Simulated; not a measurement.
# Au5Eu, RPBE +U with spin-orbit coupling: a self-consistent calculation at fixed positions

Program: an electronic-structure code (development build), plane waves with its own PAW datasets. The cell matches entry 1510555 of the Crystallography Open Database, at 1.038 times its volume per atom.

## Input

Lengths are in Å, energies in eV and positions fractional. Keys for the starting density, mixing and convergence are left out.

```yaml
crystal:
  lattice:
    - [5.644877, 0.0, 0.0]
    - [-2.822439, 4.888609, 0.0]
    - [0.0, 0.0, 4.631512]
  atoms:
    - { symbol: Au, position: [0.3333, 0.6667, 0.0] }
    - { symbol: Au, position: [0.6666, 0.3333, 0.0] }
    - { symbol: Eu, position: [0.0, 0.0, 0.0], spin: 7, spin_axis: [0.0, 0.0, 1.0] }
    - { symbol: Au, position: [0.5, 0.0, 0.5] }
    - { symbol: Au, position: [0.5, 0.5, 0.5] }
    - { symbol: Au, position: [0.0, 0.5, 0.5] }
kpoints:
  mp_grid: { grid: [4, 4, 4], shift: [0.0, 0.0, 0.5] }
magnetization:
  noncollinear: true
  spin_orbit: true
scf:
  occupations: { method: gaussian, width: 0.0101 }
hamiltonian:
  pseudopotentials: { kind: paw_fr }
  xc: rpbe
  hubbard:
    projectors: all-electron-ortho-atomic
    sites: [{ species: Eu, l: f, u: 3.11, j: 0.89 }]
basis:
  ecutwfc: 420
```

## Result

- Free energy: -74793.5691 eV per cell, -12465.5949 eV per atom (its zero depends on the PAW datasets)
- Energy extrapolated to zero smearing: -74793.5691 eV per cell
- Valence electrons: 112
- k-points at the start of the run: 20
- Spin: spinor wavefunctions
- Total spin moment of the cell: about (0.0, 0.0, 6.9) μB

Electrons near each atom are the smooth valence density's integral over a sphere (radii in Å: Au 1.40, Eu 1.40). The spheres may overlap, only waves up to 11 Å⁻¹ are summed, and the values aren't ionic charges. The spin moments are the program's own, under a smooth weight round each atom that overlaps its neighbours', so an atom can show some of a neighbour's spin and they needn't add up to the total.

| Atom | Electrons | Spin moment (x, y, z), μB |
|---|---|---|
| Au 1 | 17.86 | 0.00, 0.00, 0.00 |
| Au 2 | 17.86 | 0.00, 0.00, 0.00 |
| Eu 3 | 14.75 | 0.00, 0.00, 6.35 |
| Au 4 | 17.86 | 0.00, 0.00, 0.00 |
| Au 5 | 17.86 | 0.00, 0.00, 0.00 |
| Au 6 | 17.86 | 0.00, 0.00, 0.00 |

Eigenvalues of the Hubbard occupation matrices (spin and orbital together):

- Eu 3 4f: 0.00 0.00 0.00 0.00 0.00 0.00 0.00 0.96 0.99 0.99 0.99 0.99 1.00 1.00

Long-wave Fourier components of the smooth valence density, as its integral over the cell times exp(-iG·r), in electrons:

| h k l | d, Å | Re | Im |
|---|---|---|---|
| 0 1 0 | 4.889 | -18.1 | 0.00 |
| 1 0 0 | 4.889 | -18.1 | 0.00 |
| 1 -1 0 | 4.889 | -18.1 | 0.00 |
| 0 0 1 | 4.631 | -2.32 | 0.00 |
| 0 1 1 | 3.362 | 10.7 | 0.00 |
| 0 1 -1 | 3.362 | 10.7 | 0.00 |
| 1 0 1 | 3.362 | 10.7 | 0.00 |
| 1 0 -1 | 3.362 | 10.7 | 0.00 |
| 1 -1 1 | 3.362 | 10.7 | 0.00 |
| 1 -1 -1 | 3.362 | 10.7 | 0.00 |
| 1 1 0 | 2.822 | 20.2 | 0.01 |
| 1 -2 0 | 2.822 | 20.2 | 0.01 |
| 2 -1 0 | 2.822 | 20.2 | 0.01 |
| 0 2 0 | 2.444 | 26.7 | 0.00 |

This state isn't known to be the ground state.
